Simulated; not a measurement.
# Ca4C8, r2SCAN: a self-consistent calculation at fixed positions

Program: an electronic-structure code (development build), plane waves with its own PAW datasets. The cell matches entry 1010500 of the Crystallography Open Database, at 0.969 times its volume per atom.

## Input

Lengths are in Å, energies in eV and positions fractional. Keys for the starting density, mixing and convergence are left out.

```yaml
crystal:
  lattice:
    - [5.67100917, 0.0, 0.0]
    - [0.0, 5.67100917, 0.0]
    - [0.0, 0.0, 5.67100917]
  atoms:
    - { symbol: Ca, position: [0.25, 0.25, 0.25] }
    - { symbol: Ca, position: [0.75, 0.75, 0.25] }
    - { symbol: Ca, position: [0.25, 0.75, 0.75] }
    - { symbol: Ca, position: [0.75, 0.25, 0.75] }
    - { symbol: C, position: [0.9, 0.9, 0.9] }
    - { symbol: C, position: [0.1, 0.1, 0.9] }
    - { symbol: C, position: [0.9, 0.1, 0.1] }
    - { symbol: C, position: [0.1, 0.9, 0.1] }
    - { symbol: C, position: [0.6, 0.6, 0.6] }
    - { symbol: C, position: [0.4, 0.4, 0.6] }
    - { symbol: C, position: [0.6, 0.4, 0.4] }
    - { symbol: C, position: [0.4, 0.6, 0.4] }
kpoints:
  mp_grid: { grid: [3, 3, 3], shift: [0.5, 0.5, 0.5] }
magnetization:
  spin_polarized: false
scf:
  occupations: { method: fermi_dirac }
  lower_state_search: "off"
hamiltonian:
  pseudopotentials: { kind: paw }
  xc: r2scan
basis:
  ecutwfc: 500
```

## Result

- Free energy: -9289.6555 eV per cell, -774.1380 eV per atom (its zero depends on the PAW datasets)
- Energy extrapolated to zero smearing: -9289.6555 eV per cell
- Valence electrons: 72
- k-points at the start of the run: 4
- Spin: not polarised

Electrons near each atom are the smooth valence density's integral over a sphere (radii in Å: Ca 1.40, C 1.06). The spheres may overlap, only waves up to 11 Å⁻¹ are summed, and the values aren't ionic charges.

| Atom | Electrons |
|---|---|
| Ca 1 | 8.84 |
| Ca 2 | 8.84 |
| Ca 3 | 8.84 |
| Ca 4 | 8.84 |
| C 5 | 4.27 |
| C 6 | 4.27 |
| C 7 | 4.27 |
| C 8 | 4.27 |
| C 9 | 4.27 |
| C 10 | 4.27 |
| C 11 | 4.27 |
| C 12 | 4.27 |

Long-wave Fourier components of the smooth valence density, as the integral over the cell of the density times exp(-iG·r), in electrons:

| h k l | d, Å | Re | Im |
|---|---|---|---|
| 0 1 1 | 4.010 | 15.9 | 0.00 |
| 0 1 -1 | 4.010 | 15.9 | 0.00 |
| 1 0 1 | 4.010 | 15.9 | 0.00 |
| 1 0 -1 | 4.010 | 15.9 | 0.00 |
| 1 1 0 | 4.010 | 15.9 | 0.00 |
| 1 -1 0 | 4.010 | 15.9 | 0.00 |
| 1 1 1 | 3.274 | 0.00 | 19.5 |
| 1 1 -1 | 3.274 | 0.00 | -19.5 |
| 1 -1 1 | 3.274 | 0.00 | -19.5 |
| 1 -1 -1 | 3.274 | 0.00 | 19.5 |
| 0 0 2 | 2.836 | -17.1 | 0.00 |
| 0 2 0 | 2.836 | -17.1 | 0.00 |
| 2 0 0 | 2.836 | -17.1 | 0.00 |
| 1 2 1 | 2.315 | 1.94 | 0.00 |

This state isn't known to be the ground state.
